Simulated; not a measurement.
# I2Si4Sn2Bi2, PBE: a self-consistent calculation at fixed positions

Program: an electronic-structure code (development build), plane waves with its own PAW datasets. The cell is a known structure type with other elements put in, at an estimated volume. It was generated, and needn't be a real material.

## Input

Lengths are in Å, energies in eV and positions fractional. Keys for the starting density, mixing and convergence are left out.

```yaml
crystal:
  lattice:
    - [6.113591, 0.0, 0.0]
    - [3.056796, -7.045262, 0.0]
    - [0.0, 0.0, -5.972003]
  atoms:
    - { symbol: I, position: [0.7445, 0.511, 0.75] }
    - { symbol: I, position: [0.2555, 0.489, 0.25] }
    - { symbol: Si, position: [0.247, 0.0, 0.0] }
    - { symbol: Si, position: [0.753, 0.0, 0.5] }
    - { symbol: Si, position: [0.753, 0.0, 0.0] }
    - { symbol: Si, position: [0.247, 0.0, 0.5] }
    - { symbol: Sn, position: [0.405, 0.19, 0.75] }
    - { symbol: Sn, position: [0.595, 0.81, 0.25] }
    - { symbol: Bi, position: [0.0739, 0.8522, 0.75] }
    - { symbol: Bi, position: [0.9261, 0.1478, 0.25] }
kpoints:
  mp_grid: { grid: [3, 3, 3], shift: [0.0, 0.5, 0.0] }
magnetization:
  spin_polarized: false
scf:
  occupations: { method: fermi_dirac }
  lower_state_search: "off"
hamiltonian:
  pseudopotentials: { kind: paw }
  xc: pbe
basis:
  ecutwfc: 420
```

## Result

- Free energy: -54399.4155 eV per cell, -5439.9415 eV per atom (its zero depends on the PAW datasets)
- Energy extrapolated to zero smearing: -54399.3416 eV per cell
- Valence electrons: 108
- k-points at the start of the run: 8
- Spin: not polarised

Electrons near each atom are the smooth valence density's integral over a sphere (radii in Å: I 1.40, Si 1.40, Sn 1.40, Bi 1.40). The spheres may overlap, only waves up to 11 Å⁻¹ are summed, and the values aren't ionic charges.

| Atom | Electrons |
|---|---|
| I 1 | 15.03 |
| I 2 | 15.03 |
| Si 3 | 3.79 |
| Si 4 | 3.79 |
| Si 5 | 3.79 |
| Si 6 | 3.79 |
| Sn 7 | 12.46 |
| Sn 8 | 12.46 |
| Bi 9 | 13.47 |
| Bi 10 | 13.47 |

Long-wave Fourier components of the smooth valence density, as its integral over the cell times exp(-iG·r), in electrons:

| h k l | d, Å | Re | Im |
|---|---|---|---|
| 0 1 0 | 7.045 | 6.70 | 0.00 |
| 1 0 0 | 5.608 | 1.66 | 0.00 |
| 1 1 0 | 5.608 | 1.66 | 0.00 |
| 0 1 1 | 4.556 | 0.46 | 0.00 |
| 0 1 -1 | 4.556 | -0.46 | 0.00 |
| 1 0 1 | 4.088 | -4.58 | 0.00 |
| 1 0 -1 | 4.088 | 4.58 | 0.00 |
| 1 1 1 | 4.088 | 4.58 | 0.00 |
| 1 1 -1 | 4.088 | -4.58 | 0.00 |
| 1 2 0 | 3.725 | 10.1 | 0.00 |
| 1 -1 0 | 3.725 | 10.1 | 0.00 |
| 0 2 0 | 3.523 | 10.4 | 0.00 |
| 1 2 1 | 3.160 | -54.1 | 0.00 |
| 1 2 -1 | 3.160 | 54.1 | 0.00 |

This state isn't known to be the ground state.
